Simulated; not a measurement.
# Rh4Pr2, r2SCAN: a self-consistent calculation at fixed positions

Program: an electronic-structure code (development build), plane waves with its own PAW datasets. The cell matches entry 1538206 of the Crystallography Open Database, at 1.041 times its volume per atom.

## Input

Lengths are in Å, energies in eV and positions fractional. Keys for the starting density, mixing and convergence are left out.

```yaml
crystal:
  lattice:
    - [0.0, 3.842561, 3.842561]
    - [3.842561, 0.0, 3.842561]
    - [3.842561, 3.842561, 0.0]
  atoms:
    - { symbol: Rh, position: [0.625, 0.625, 0.625] }
    - { symbol: Rh, position: [0.125, 0.625, 0.625] }
    - { symbol: Rh, position: [0.625, 0.625, 0.125] }
    - { symbol: Rh, position: [0.625, 0.125, 0.625] }
    - { symbol: Pr, position: [0.0, 0.0, 0.0] }
    - { symbol: Pr, position: [0.25, 0.25, 0.25] }
kpoints:
  mp_grid: { grid: [4, 4, 4], shift: [0.0, 0.0, 0.0] }
magnetization:
  spin_polarized: false
scf:
  occupations: { method: fermi_dirac }
  lower_state_search: standard
hamiltonian:
  pseudopotentials: { kind: paw }
  xc: r2scan
basis:
  ecutwfc: 500
```

## Result

- Free energy: -39560.3855 eV per cell, -6593.3976 eV per atom (its zero depends on the PAW datasets)
- Energy extrapolated to zero smearing: -39560.0840 eV per cell
- Valence electrons: 94
- k-points at the start of the run: 8
- Spin: not polarised

Electrons near each atom are the smooth valence density's integral over a sphere (radii in Å: Rh 1.40, Pr 1.40). The spheres may overlap, only waves up to 11 Å⁻¹ are summed, and the values aren't ionic charges.

| Atom | Electrons |
|---|---|
| Rh 1 | 16.31 |
| Rh 2 | 16.31 |
| Rh 3 | 16.31 |
| Rh 4 | 16.31 |
| Pr 5 | 10.47 |
| Pr 6 | 10.47 |

Long-wave Fourier components of the smooth valence density, as its integral over the cell times exp(-iG·r), in electrons:

| h k l | d, Å | Re | Im |
|---|---|---|---|
| 0 0 1 | 4.437 | -10.8 | 10.8 |
| 0 1 0 | 4.437 | -10.8 | 10.8 |
| 1 0 0 | 4.437 | -10.8 | 10.8 |
| 1 1 1 | 4.437 | -10.8 | -10.8 |
| 0 1 -1 | 2.717 | 9.38 | 0.00 |
| 1 0 -1 | 2.717 | 9.38 | 0.00 |
| 1 1 2 | 2.717 | 9.38 | 0.00 |
| 1 2 1 | 2.717 | 9.38 | 0.00 |
| 1 -1 0 | 2.717 | 9.38 | 0.00 |
| 2 1 1 | 2.717 | 9.38 | 0.00 |
| 0 1 2 | 2.317 | 15.1 | 15.1 |
| 0 2 1 | 2.317 | 15.1 | 15.1 |
| 1 0 2 | 2.317 | 15.1 | 15.1 |
| 1 1 -1 | 2.317 | 15.1 | -15.1 |

This state isn't known to be the ground state.
